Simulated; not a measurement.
# Bi4Nd2Au2, a composed functional: a self-consistent calculation at fixed positions

Program: an electronic-structure code (development build), plane waves with its own PAW datasets. The cell is a known structure type with other elements put in, at an estimated volume. It was generated, and needn't be a real material.

## Input

Lengths are in Å, energies in eV and positions fractional. Keys for the starting density, mixing and convergence are left out.

```yaml
crystal:
  lattice:
    - [4.55462048, 0.0, 0.0]
    - [0.0, 4.55462048, 0.0]
    - [0.0, 0.0, 9.65294202]
  atoms:
    - { symbol: Bi, position: [0.25, 0.25, 0.8153] }
    - { symbol: Bi, position: [0.75, 0.75, 0.1847] }
    - { symbol: Nd, position: [0.75, 0.75, 0.7635] }
    - { symbol: Nd, position: [0.25, 0.25, 0.2365] }
    - { symbol: Bi, position: [0.75, 0.25, 0.5] }
    - { symbol: Bi, position: [0.25, 0.75, 0.5] }
    - { symbol: Au, position: [0.75, 0.25, 0.0] }
    - { symbol: Au, position: [0.25, 0.75, 0.0] }
kpoints:
  mp_grid: { grid: [4, 4, 2], shift: [0.5, 0.5, 0.0] }
magnetization:
  spin_polarized: false
scf:
  occupations: { method: fermi_dirac }
  lower_state_search: standard
hamiltonian:
  pseudopotentials: { kind: paw }
  xc: { exchange: r2scan, correlation: pbe }
basis:
  ecutwfc: 500
```

## Result

- Free energy: -90648.2877 eV per cell, -11331.0360 eV per atom (its zero depends on the PAW datasets)
- Energy extrapolated to zero smearing: -90647.9800 eV per cell
- Valence electrons: 126
- k-points at the start of the run: 16 (the crystal's symmetry wasn't imposed)
- Spin: not polarised

Electrons near each atom are the smooth valence density's integral over a sphere (radii in Å: Bi 1.40, Nd 1.40, Au 1.40). The spheres may overlap, only waves up to 11 Å⁻¹ are summed, and the values aren't ionic charges.

| Atom | Electrons |
|---|---|
| Bi 1 | 12.99 |
| Bi 2 | 12.99 |
| Nd 3 | 11.56 |
| Nd 4 | 11.56 |
| Bi 5 | 12.91 |
| Bi 6 | 12.91 |
| Au 7 | 17.96 |
| Au 8 | 17.96 |

Long-wave Fourier components of the smooth valence density, as its integral over the cell times exp(-iG·r), in electrons:

| h k l | d, Å | Re | Im |
|---|---|---|---|
| 0 0 1 | 9.653 | 21.5 | 0.00 |
| 0 0 2 | 4.827 | 18.7 | 0.00 |
| 0 1 1 | 4.119 | 1.19 | 0.00 |
| 0 1 -1 | 4.119 | -1.19 | 0.00 |
| 1 0 1 | 4.119 | 1.19 | 0.00 |
| 1 0 -1 | 4.119 | -1.19 | 0.00 |
| 0 1 2 | 3.312 | 10.3 | 0.00 |
| 0 1 -2 | 3.312 | -10.3 | 0.00 |
| 1 0 2 | 3.312 | 10.3 | 0.00 |
| 1 0 -2 | 3.312 | -10.3 | 0.00 |
| 1 1 0 | 3.221 | 10.9 | 0.00 |
| 1 -1 0 | 3.221 | -10.9 | 0.00 |
| 0 0 3 | 3.218 | -11.7 | 0.00 |
| 1 1 1 | 3.055 | 0.20 | 0.00 |

This state isn't known to be the ground state.
